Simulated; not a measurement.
# ScGePt2, PBE: a self-consistent calculation at fixed positions

Program: an electronic-structure code (development build), plane waves with its own PAW datasets. The cell is a known structure type with other elements put in, then strained and with its atoms displaced. It was generated, and needn't be a real material.

## Input

Lengths are in Å, energies in eV and positions fractional. Keys for the starting density, mixing and convergence are left out.

```yaml
crystal:
  lattice:
    - [0.034913, 3.080281, 3.138732]
    - [3.229722, -0.02299, 3.196635]
    - [3.249482, 3.157944, -0.04275]
  atoms:
    - { symbol: Sc, position: [0.4536, 0.475878, 0.526455] }
    - { symbol: Ge, position: [0.973616, 0.927748, 0.088302] }
    - { symbol: Pt, position: [0.195629, 0.262719, 0.305371] }
    - { symbol: Pt, position: [0.754416, 0.705392, 0.789568] }
kpoints:
  mp_grid: { grid: [5, 5, 5], shift: [0.5, 0.0, 0.5] }
magnetization:
  spin_polarized: false
scf:
  occupations: { method: fermi_dirac }
  lower_state_search: "off"
hamiltonian:
  pseudopotentials: { kind: paw }
  xc: pbe
basis:
  ecutwfc: 420
```

## Result

- Free energy: -31479.4775 eV per cell, -7869.8694 eV per atom (its zero depends on the PAW datasets)
- Energy extrapolated to zero smearing: -31479.4484 eV per cell
- Valence electrons: 61
- k-points at the start of the run: 63
- Spin: not polarised

Electrons near each atom are the smooth valence density's integral over a sphere (radii in Å: Sc 1.40, Ge 1.40, Pt 1.40). The spheres may overlap, only waves up to 11 Å⁻¹ are summed, and the values aren't ionic charges.

| Atom | Electrons |
|---|---|
| Sc 1 | 9.94 |
| Ge 2 | 13.07 |
| Pt 3 | 17.13 |
| Pt 4 | 17.11 |

Long-wave Fourier components of the smooth valence density, as its integral over the cell times exp(-iG·r), in electrons:

| h k l | d, Å | Re | Im |
|---|---|---|---|
| 0 0 1 | 3.727 | 0.54 | -4.04 |
| 0 1 0 | 3.695 | -2.30 | 3.10 |
| 1 1 1 | 3.659 | 4.70 | -1.40 |
| 1 0 0 | 3.605 | 8.04 | 0.37 |
| 0 1 1 | 3.222 | -5.42 | 3.37 |
| 1 1 0 | 3.188 | -8.11 | 2.86 |
| 1 0 1 | 3.129 | -6.56 | 0.26 |
| 1 2 1 | 2.272 | 26.6 | 6.81 |
| 0 1 -1 | 2.270 | 23.1 | 14.3 |
| 1 1 2 | 2.264 | 26.4 | -8.41 |
| 1 0 -1 | 2.260 | 23.8 | 14.0 |
| 1 -1 0 | 2.225 | 26.3 | -0.77 |
| 2 1 1 | 2.198 | 26.1 | 5.90 |
| 0 1 2 | 1.948 | 4.81 | -5.30 |

This state isn't known to be the ground state.
